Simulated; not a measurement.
# Cl2Co2SnC, r2SCAN: a self-consistent calculation at fixed positions

Program: an electronic-structure code (development build), plane waves with its own PAW datasets. The cell is a known structure type with other elements put in, then strained and with its atoms displaced. It was generated, and needn't be a real material.

## Input

Lengths are in Å, energies in eV and positions fractional. Keys for the starting density, mixing and convergence are left out.

```yaml
crystal:
  lattice:
    - [-1.887484, 3.189599, 4.606284]
    - [4.163712, 0.164212, 0.061553]
    - [2.137996, 3.176597, -4.485902]
  atoms:
    - { symbol: Cl, position: [0.333925, 0.823041, 0.701909] }
    - { symbol: Cl, position: [0.696972, 0.204297, 0.308497] }
    - { symbol: Co, position: [0.794547, 0.511269, 0.787318] }
    - { symbol: Co, position: [0.19996, 0.513233, 0.205607] }
    - { symbol: Sn, position: [0.001075, 0.98787, 0.010409] }
    - { symbol: C, position: [0.491845, 0.514655, 0.505955] }
kpoints:
  mp_grid: { grid: [4, 5, 4], shift: [0.0, 0.5, 0.0] }
magnetization:
  spin_polarized: false
scf:
  occupations: { method: fermi_dirac }
  lower_state_search: "off"
hamiltonian:
  pseudopotentials: { kind: paw }
  xc: r2scan
basis:
  ecutwfc: 500
```

## Result

- Free energy: -18714.5768 eV per cell, -3119.0961 eV per atom (its zero depends on the PAW datasets)
- Energy extrapolated to zero smearing: -18714.4713 eV per cell
- Valence electrons: 66
- k-points at the start of the run: 42
- Spin: not polarised

Electrons near each atom are the smooth valence density's integral over a sphere (radii in Å: Cl 1.28, Co 1.39, Sn 1.40, C 1.06). The spheres may overlap, only waves up to 11 Å⁻¹ are summed, and the values aren't ionic charges.

| Atom | Electrons |
|---|---|
| Cl 1 | 6.07 |
| Cl 2 | 6.08 |
| Co 3 | 16.74 |
| Co 4 | 16.83 |
| Sn 5 | 12.40 |
| C 6 | 3.42 |

Long-wave Fourier components of the smooth valence density, as its integral over the cell times exp(-iG·r), in electrons:

| h k l | d, Å | Re | Im |
|---|---|---|---|
| 1 0 0 | 5.307 | 12.3 | 0.36 |
| 0 0 1 | 5.128 | 12.0 | -0.34 |
| 1 0 -1 | 4.573 | 35.6 | 1.23 |
| 0 1 0 | 3.821 | -17.6 | 2.86 |
| 1 -1 -1 | 3.743 | -17.3 | -2.62 |
| 0 1 1 | 3.606 | -3.43 | 1.18 |
| 1 -1 0 | 3.358 | -4.89 | -1.05 |
| 1 0 1 | 3.174 | -3.73 | -2.42 |
| 1 1 0 | 2.895 | 7.50 | 0.06 |
| 2 0 -1 | 2.788 | 19.6 | -0.72 |
| 1 -1 -2 | 2.772 | 9.18 | 0.77 |
| 0 1 -1 | 2.710 | 7.48 | 1.33 |
| 1 0 -2 | 2.710 | 16.1 | 0.38 |
| 2 -1 -1 | 2.703 | 5.23 | -0.81 |

This state isn't known to be the ground state.
